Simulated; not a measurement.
# Hg4La2, a composed functional: a self-consistent calculation at fixed positions

Program: an electronic-structure code (development build), plane waves with its own PAW datasets. The cell is a known structure type with other elements put in, at an estimated volume. It was generated, and needn't be a real material.

## Input

Lengths are in Å, energies in eV and positions fractional. Keys for the starting density, mixing and convergence are left out.

```yaml
crystal:
  lattice:
    - [-2.567822, 4.180878, 4.254448]
    - [5.135644, 0.0, 0.0]
    - [2.567822, 4.180878, -4.254448]
  atoms:
    - { symbol: Hg, position: [0.221, 0.164, 0.893] }
    - { symbol: Hg, position: [0.607, 0.164, 0.279] }
    - { symbol: Hg, position: [0.779, 0.836, 0.107] }
    - { symbol: Hg, position: [0.393, 0.836, 0.721] }
    - { symbol: La, position: [0.794, 0.544, 0.706] }
    - { symbol: La, position: [0.206, 0.456, 0.294] }
kpoints:
  mp_grid: { grid: [2, 3, 2], shift: [0, 0, 0] }
magnetization:
  spin_polarized: false
scf:
  occupations: { method: fermi_dirac }
hamiltonian:
  pseudopotentials: { kind: paw }
  xc:
    exchange: pbe
    correlation: pbe
    exx: { coeff: 0.351, omega: 0.276 }
basis:
  ecutwfc: 420
```

## Result

The hybrid ran on the mesh above. Its free energy and density were then corrected to a 3×4×3 mesh, by adding the change that a PBE run showed between the two meshes.

- Free energy: -67788.0383 eV per cell, -11298.0064 eV per atom (its zero depends on the PAW datasets)
- Valence electrons: 102
- k-points at the start of the run: 6
- Spin: not polarised

Electrons near each atom are the smooth valence density's integral over a sphere (radii in Å: Hg 1.40, La 1.40). The spheres may overlap, only waves up to 11 Å⁻¹ are summed, and the values aren't ionic charges.

| Atom | Electrons |
|---|---|
| Hg 1 | 18.60 |
| Hg 2 | 18.60 |
| Hg 3 | 18.60 |
| Hg 4 | 18.60 |
| La 5 | 8.00 |
| La 6 | 8.00 |

Long-wave Fourier components of the smooth valence density, as its integral over the cell times exp(-iG·r), in electrons:

| h k l | d, Å | Re | Im |
|---|---|---|---|
| 0 0 1 | 5.964 | 16.8 | 0.00 |
| 1 0 0 | 5.964 | -16.8 | 0.00 |
| 0 1 0 | 4.397 | 20.5 | 0.00 |
| 1 -1 -1 | 4.397 | 20.5 | 0.00 |
| 1 0 -1 | 4.254 | -18.9 | 0.00 |
| 1 0 1 | 4.181 | 34.8 | 0.00 |
| 0 1 -1 | 3.050 | 19.9 | 0.00 |
| 1 1 0 | 3.050 | -19.9 | 0.00 |
| 1 -1 -2 | 3.050 | 19.9 | 0.00 |
| 2 -1 -1 | 3.050 | -19.9 | 0.00 |
| 0 1 2 | 3.030 | 27.1 | 0.00 |
| 1 1 1 | 3.030 | 27.1 | 0.00 |
| 1 -1 1 | 3.030 | 27.1 | 0.00 |
| 2 -1 0 | 3.030 | 27.1 | 0.00 |

This state isn't known to be the ground state.
